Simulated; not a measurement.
# Cr2Cl4, r2SCAN with spin-orbit coupling: a self-consistent calculation at fixed positions

Program: an electronic-structure code (development build), plane waves with its own PAW datasets. The cell is strained, with displaced atoms. It was generated, and needn't be a real material.

## Input

Lengths are in Å, energies in eV and positions fractional. Keys for the starting density, mixing and convergence are left out.

```yaml
crystal:
  lattice:
    - [5.861922, 0.014656, -0.065789]
    - [0.016251, 6.518814, 0.082126]
    - [-0.038412, 0.043245, 3.424227]
  atoms:
    - { symbol: Cr, position: [0.975948, 0.006064, 0.052063], spin: 3, spin_axis: [0.99993, 0.0025, -0.01122] }
    - { symbol: Cr, position: [0.489667, 0.501789, 0.592227], spin: 3, spin_axis: [0.99993, 0.0025, -0.01122] }
    - { symbol: Cl, position: [0.269168, 0.338813, 0.958933] }
    - { symbol: Cl, position: [0.740904, 0.650365, 0.063525] }
    - { symbol: Cl, position: [0.764289, 0.133778, 0.502124] }
    - { symbol: Cl, position: [0.21056, 0.874147, 0.523814] }
kpoints:
  mp_grid: { grid: [3, 3, 5], shift: [0.5, 0.0, 0.0] }
magnetization:
  noncollinear: true
  spin_orbit: true
scf:
  occupations: { method: fermi_dirac }
hamiltonian:
  pseudopotentials: { kind: paw_fr }
  xc: r2scan
basis:
  ecutwfc: 500
```

## Result

- Free energy: -11103.5847 eV per cell, -1850.5975 eV per atom (its zero depends on the PAW datasets)
- Energy extrapolated to zero smearing: -11103.5819 eV per cell
- Valence electrons: 56
- k-points at the start of the run: 45
- Spin: spinor wavefunctions
- Total spin moment of the cell: about (8.0, 0.0, -0.1) μB

Electrons near each atom are the smooth valence density's integral over a sphere (radii in Å: Cr 1.40, Cl 1.28). The spheres may overlap, only waves up to 11 Å⁻¹ are summed, and the values aren't ionic charges. The spin moments are the program's own, under a smooth weight round each atom that overlaps its neighbours', so an atom can show some of a neighbour's spin and they needn't add up to the total.

| Atom | Electrons | Spin moment (x, y, z), μB |
|---|---|---|
| Cr 1 | 13.34 | 3.29, 0.01, -0.04 |
| Cr 2 | 13.18 | 3.40, 0.01, -0.04 |
| Cl 3 | 6.38 | 0.15, 0.00, 0.00 |
| Cl 4 | 6.28 | 0.07, 0.00, 0.00 |
| Cl 5 | 6.38 | 0.13, 0.00, 0.00 |
| Cl 6 | 6.32 | 0.09, 0.00, 0.00 |

Long-wave Fourier components of the smooth valence density, as the integral over the cell of the density times exp(-iG·r), in electrons:

| h k l | d, Å | Re | Im |
|---|---|---|---|
| 0 1 0 | 6.517 | 1.53 | -0.76 |
| 1 0 0 | 5.861 | 0.82 | 1.23 |
| 1 1 0 | 4.370 | 22.8 | 2.30 |
| 1 -1 0 | 4.346 | 24.9 | 1.73 |
| 0 0 1 | 3.423 | 0.69 | 2.43 |
| 0 2 0 | 3.259 | 16.3 | -1.12 |
| 0 1 1 | 3.062 | 9.52 | -8.12 |
| 0 1 -1 | 2.999 | 6.77 | 6.98 |
| 1 0 -1 | 2.985 | 11.2 | 9.59 |
| 2 0 0 | 2.930 | 5.08 | 3.39 |
| 1 0 1 | 2.927 | 18.0 | -6.39 |
| 1 2 0 | 2.855 | 12.5 | 0.68 |
| 1 -2 0 | 2.841 | -12.2 | 1.01 |
| 1 -1 -1 | 2.734 | 9.95 | -0.43 |

This state isn't known to be the ground state.
